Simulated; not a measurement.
# Y2Ge2K2S8, a composed functional: a self-consistent calculation at fixed positions

Program: an electronic-structure code (development build), plane waves with its own PAW datasets. The cell is a known structure type with other elements put in, at an estimated volume, with no exact symmetry. It was generated, and needn't be a real material.

## Input

Lengths are in Å, energies in eV and positions fractional. Keys for the starting density, mixing and convergence are left out.

```yaml
crystal:
  lattice:
    - [6.40078956, -0.00577136, 0.0071463]
    - [-0.00596269, 6.54653386, 0.02558453]
    - [-2.65085071, 0.03393923, 8.01387413]
  atoms:
    - { symbol: "Y", position: [0.238954, 0.489595, 0.548248] }
    - { symbol: "Y", position: [0.791329, 0.98191, 0.458163] }
    - { symbol: Ge, position: [0.78105, 0.48909, 0.671238] }
    - { symbol: Ge, position: [0.222441, 0.014777, 0.322946] }
    - { symbol: K, position: [0.247155, 0.505192, 0.065986] }
    - { symbol: K, position: [0.727445, 0.001929, 0.935377] }
    - { symbol: S, position: [0.592741, 0.510857, 0.843875] }
    - { symbol: S, position: [0.416832, 0.034161, 0.172396] }
    - { symbol: S, position: [0.019187, 0.769244, 0.697585] }
    - { symbol: S, position: [0.936054, 0.272814, 0.271176] }
    - { symbol: S, position: [0.986685, 0.232496, 0.692798] }
    - { symbol: S, position: [0.005982, 0.738507, 0.304399] }
    - { symbol: S, position: [0.570576, 0.602044, 0.40649] }
    - { symbol: S, position: [0.425643, 0.095221, 0.57071] }
kpoints:
  mp_grid: { grid: [3, 3, 3], shift: [0.5, 0.5, 0.0] }
magnetization:
  spin_polarized: false
scf:
  occupations: { method: cold, width: 0.0126 }
  lower_state_search: "off"
hamiltonian:
  pseudopotentials: { kind: paw }
  xc: { exchange: rpw86, correlation: pbe }
basis:
  ecutwfc: 420
```

## Result

- Free energy: -26885.0256 eV per cell, -1920.3590 eV per atom (its zero depends on the PAW datasets)
- Energy extrapolated to zero smearing: -26885.0256 eV per cell
- Valence electrons: 116
- k-points at the start of the run: 14
- Spin: not polarised

Electrons near each atom are the smooth valence density's integral over a sphere (radii in Å: Y 1.40, Ge 1.40, K 1.40, S 1.32). The spheres may overlap, only waves up to 11 Å⁻¹ are summed, and the values aren't ionic charges.

| Atom | Electrons |
|---|---|
| Y 1 | 8.81 |
| Y 2 | 8.98 |
| Ge 3 | 13.43 |
| Ge 4 | 13.56 |
| K 5 | 7.83 |
| K 6 | 7.82 |
| S 7 | 5.40 |
| S 8 | 5.53 |
| S 9 | 5.46 |
| S 10 | 5.33 |
| S 11 | 5.57 |
| S 12 | 5.47 |
| S 13 | 5.37 |
| S 14 | 5.48 |

Long-wave Fourier components of the smooth valence density, as the integral over the cell of the density times exp(-iG·r), in electrons:

| h k l | d, Å | Re | Im |
|---|---|---|---|
| 0 0 1 | 8.017 | -25.6 | -1.22 |
| 0 1 0 | 6.546 | 0.08 | -1.97 |
| 1 0 0 | 6.079 | 8.47 | 1.37 |
| 1 0 -1 | 5.795 | 15.3 | -0.15 |
| 0 1 1 | 5.090 | 0.82 | -22.5 |
| 0 1 -1 | 5.051 | -2.02 | 21.6 |
| 1 1 0 | 4.456 | -1.32 | -1.82 |
| 1 -1 0 | 4.453 | 1.47 | -3.05 |
| 1 -1 -1 | 4.350 | -4.76 | 10.2 |
| 1 1 -1 | 4.329 | 2.69 | 6.99 |
| 1 0 1 | 4.246 | -27.7 | 0.33 |
| 0 0 2 | 4.008 | -5.09 | -1.45 |
| 1 0 -2 | 3.965 | -8.11 | 2.10 |
| 1 1 1 | 3.570 | -0.74 | 8.67 |

This state isn't known to be the ground state.
